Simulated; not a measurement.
# Ce2H4, a composed functional: a self-consistent calculation at fixed positions

Program: an electronic-structure code (development build), plane waves with its own PAW datasets. The cell is strained, with displaced atoms. It was generated, and needn't be a real material.

## Input

Lengths are in Å, energies in eV and positions fractional. Keys for the starting density, mixing and convergence are left out.

```yaml
crystal:
  lattice:
    - [-2.795673, -0.001366, 2.711062]
    - [2.730886, -0.003783, 2.646275]
    - [-0.002417, 5.553653, -0.005148]
  atoms:
    - { symbol: Ce, position: [0.002682, 0.028641, 0.988794] }
    - { symbol: Ce, position: [0.482021, 0.491065, 0.49074] }
    - { symbol: H, position: [0.010998, 0.487715, 0.25004] }
    - { symbol: H, position: [0.4965, 0.026215, 0.748187] }
    - { symbol: H, position: [0.022218, 0.509406, 0.727606] }
    - { symbol: H, position: [0.481011, 0.024553, 0.257483] }
kpoints:
  mp_grid: { grid: [5, 5, 3], shift: [0.0, 0.5, 0.0] }
magnetization:
  spin_polarized: false
scf:
  occupations: { method: fermi_dirac }
  lower_state_search: "off"
hamiltonian:
  pseudopotentials: { kind: paw }
  xc: { exchange: { slater: 0.32, pbe: 0.68 }, correlation: lda }
basis:
  ecutwfc: 420
```

## Result

- Free energy: -13194.8352 eV per cell, -2199.1392 eV per atom (its zero depends on the PAW datasets)
- Energy extrapolated to zero smearing: -13194.5930 eV per cell
- Valence electrons: 28
- k-points at the start of the run: 38
- Spin: not polarised

Electrons near each atom are the smooth valence density's integral over a sphere (radii in Å: Ce 1.40, H 0.66). The spheres may overlap, only waves up to 11 Å⁻¹ are summed, and the values aren't ionic charges.

| Atom | Electrons |
|---|---|
| Ce 1 | 9.31 |
| Ce 2 | 9.34 |
| H 3 | 0.70 |
| H 4 | 0.70 |
| H 5 | 0.70 |
| H 6 | 0.70 |

Long-wave Fourier components of the smooth valence density, as its integral over the cell times exp(-iG·r), in electrons:

| h k l | d, Å | Re | Im |
|---|---|---|---|
| 0 0 1 | 5.554 | -0.20 | 0.10 |
| 1 0 0 | 3.892 | 0.03 | -1.18 |
| 0 1 0 | 3.801 | -0.12 | -1.83 |
| 1 0 -1 | 3.189 | 9.96 | -0.12 |
| 1 0 1 | 3.186 | 9.85 | 1.11 |
| 0 1 -1 | 3.139 | 9.80 | -1.23 |
| 0 1 1 | 3.134 | 9.66 | 0.03 |
| 0 0 2 | 2.777 | 5.11 | 0.90 |
| 1 -1 0 | 2.763 | 5.08 | 0.72 |
| 1 1 0 | 2.678 | 4.60 | 0.16 |
| 1 -1 1 | 2.474 | 0.06 | 0.36 |
| 1 -1 -1 | 2.473 | 0.14 | 0.31 |
| 1 1 -1 | 2.414 | 0.26 | -1.14 |
| 1 1 1 | 2.410 | -0.02 | -1.01 |

This state isn't known to be the ground state.
